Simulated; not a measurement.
# O2Hg2, PBEsol: a self-consistent calculation at fixed positions

Program: an electronic-structure code (development build), plane waves with its own PAW datasets. The cell is strained, with displaced atoms. It was generated, and needn't be a real material.

## Input

Lengths are in Å, energies in eV and positions fractional. Keys for the starting density, mixing and convergence are left out.

```yaml
crystal:
  lattice:
    - [-0.008675, -0.020494, 3.47976]
    - [4.97119, -2.711727, 1.74372]
    - [1.679384, 2.741452, -1.760012]
  atoms:
    - { symbol: O, position: [0.680144, 0.241671, 0.242298] }
    - { symbol: O, position: [0.675049, 0.749345, 0.765051] }
    - { symbol: Hg, position: [0.99968, 0.991535, 0.998541] }
    - { symbol: Hg, position: [0.995441, 0.50371, 0.49718] }
kpoints:
  mp_grid: { grid: [6, 3, 6], shift: [0.5, 0.5, 0.0] }
magnetization:
  spin_polarized: false
scf:
  occupations: { method: cold, width: 0.0346 }
  lower_state_search: "off"
hamiltonian:
  pseudopotentials: { kind: paw }
  xc: pbesol
basis:
  ecutwfc: 420
```

## Result

- Free energy: -28452.1033 eV per cell, -7113.0258 eV per atom (its zero depends on the PAW datasets)
- Energy extrapolated to zero smearing: -28452.1033 eV per cell
- Valence electrons: 52
- k-points at the start of the run: 54
- Spin: not polarised

Electrons near each atom are the smooth valence density's integral over a sphere (radii in Å: O 0.95, Hg 1.40). The spheres may overlap, only waves up to 11 Å⁻¹ are summed, and the values aren't ionic charges.

| Atom | Electrons |
|---|---|
| O 1 | 5.57 |
| O 2 | 5.60 |
| Hg 3 | 18.81 |
| Hg 4 | 18.66 |

Long-wave Fourier components of the smooth valence density, as its integral over the cell times exp(-iG·r), in electrons:

| h k l | d, Å | Re | Im |
|---|---|---|---|
| 0 1 0 | 5.654 | 0.24 | 1.31 |
| 0 0 1 | 3.199 | 0.65 | -0.13 |
| 1 0 -1 | 2.983 | -0.36 | 0.45 |
| 1 1 0 | 2.956 | -0.05 | 0.67 |
| 1 1 -1 | 2.948 | 20.3 | 8.01 |
| 1 0 0 | 2.917 | 20.5 | 8.13 |
| 0 1 1 | 2.849 | 15.3 | 0.63 |
| 0 2 0 | 2.827 | 15.1 | 0.23 |
| 0 1 -1 | 2.724 | 31.0 | 0.45 |
| 1 -1 -1 | 2.410 | 23.4 | -6.89 |
| 1 2 0 | 2.398 | 23.7 | -5.52 |
| 1 2 -1 | 2.355 | 0.10 | 1.07 |
| 1 -1 0 | 2.336 | -0.12 | -0.75 |
| 0 2 1 | 2.176 | -0.85 | 1.27 |

This state isn't known to be the ground state.
